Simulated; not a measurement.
# K2SeBr6I, PBE: a self-consistent calculation at fixed positions

Program: an electronic-structure code (development build), plane waves with its own PAW datasets. The cell is a crystal's, with a point defect. It was generated, and needn't be a real material.

## Input

Lengths are in Å, energies in eV and positions fractional. Keys for the starting density, mixing and convergence are left out.

```yaml
crystal:
  lattice:
    - [-0.064359, 5.702985, 5.653806]
    - [5.314399, 0.155916, 5.433531]
    - [5.499175, 5.667485, -0.028859]
  atoms:
    - { symbol: K, position: [0.258163, 0.241387, 0.260754] }
    - { symbol: K, position: [0.743293, 0.758754, 0.756526] }
    - { symbol: Se, position: [0.997695, 0.002798, 0.000498] }
    - { symbol: Br, position: [0.756712, 0.244554, 0.237309] }
    - { symbol: Br, position: [0.256803, 0.74487, 0.242442] }
    - { symbol: Br, position: [0.230029, 0.757824, 0.776972] }
    - { symbol: Br, position: [0.774562, 0.233101, 0.769442] }
    - { symbol: Br, position: [0.241039, 0.249435, 0.771557] }
    - { symbol: Br, position: [0.780723, 0.748842, 0.236648] }
    - { symbol: I, position: [0.450462, 0.565125, 0.531467] }
kpoints:
  mp_grid: { grid: [3, 3, 3], shift: [0.5, 0.0, 0.0] }
magnetization:
  spin_polarized: false
scf:
  occupations: { method: gaussian, width: 0.0316 }
  lower_state_search: "off"
hamiltonian:
  pseudopotentials: { kind: paw }
  xc: pbe
total_charge: 2
basis:
  ecutwfc: 420
```

## Result

- Free energy: -32769.3086 eV per cell, -3276.9309 eV per atom (its zero depends on the PAW datasets)
- Energy extrapolated to zero smearing: -32769.3068 eV per cell
- Valence electrons: 91
- k-points at the start of the run: 14
- Spin: not polarised

Electrons near each atom are the smooth valence density's integral over a sphere (radii in Å: K 1.40, Se 1.40, Br 1.40, I 1.40). The spheres may overlap, only waves up to 11 Å⁻¹ are summed, and the values aren't ionic charges.

| Atom | Electrons |
|---|---|
| K 1 | 7.75 |
| K 2 | 7.75 |
| Se 3 | 14.69 |
| Br 4 | 5.90 |
| Br 5 | 5.92 |
| Br 6 | 6.13 |
| Br 7 | 5.93 |
| Br 8 | 5.91 |
| Br 9 | 5.93 |
| I 10 | 14.89 |

Long-wave Fourier components of the smooth valence density, as its integral over the cell times exp(-iG·r), in electrons:

| h k l | d, Å | Re | Im |
|---|---|---|---|
| 1 0 0 | 6.510 | 2.68 | -4.31 |
| 0 0 1 | 6.459 | 3.39 | 2.63 |
| 1 1 1 | 6.407 | 2.63 | 3.92 |
| 0 1 0 | 6.173 | 2.54 | 5.39 |
| 1 0 1 | 5.604 | 24.2 | 3.01 |
| 1 1 0 | 5.551 | 24.0 | -0.62 |
| 0 1 1 | 5.434 | 21.7 | -6.81 |
| 2 1 1 | 4.015 | 28.6 | 2.46 |
| 1 0 -1 | 3.975 | 27.1 | 5.91 |
| 1 1 2 | 3.946 | 27.0 | -6.90 |
| 0 1 -1 | 3.876 | 27.7 | -2.84 |
| 1 -1 0 | 3.857 | 25.1 | 8.61 |
| 1 2 1 | 3.797 | 25.0 | -7.87 |
| 2 1 0 | 3.413 | 0.84 | -2.01 |

This state isn't known to be the ground state.
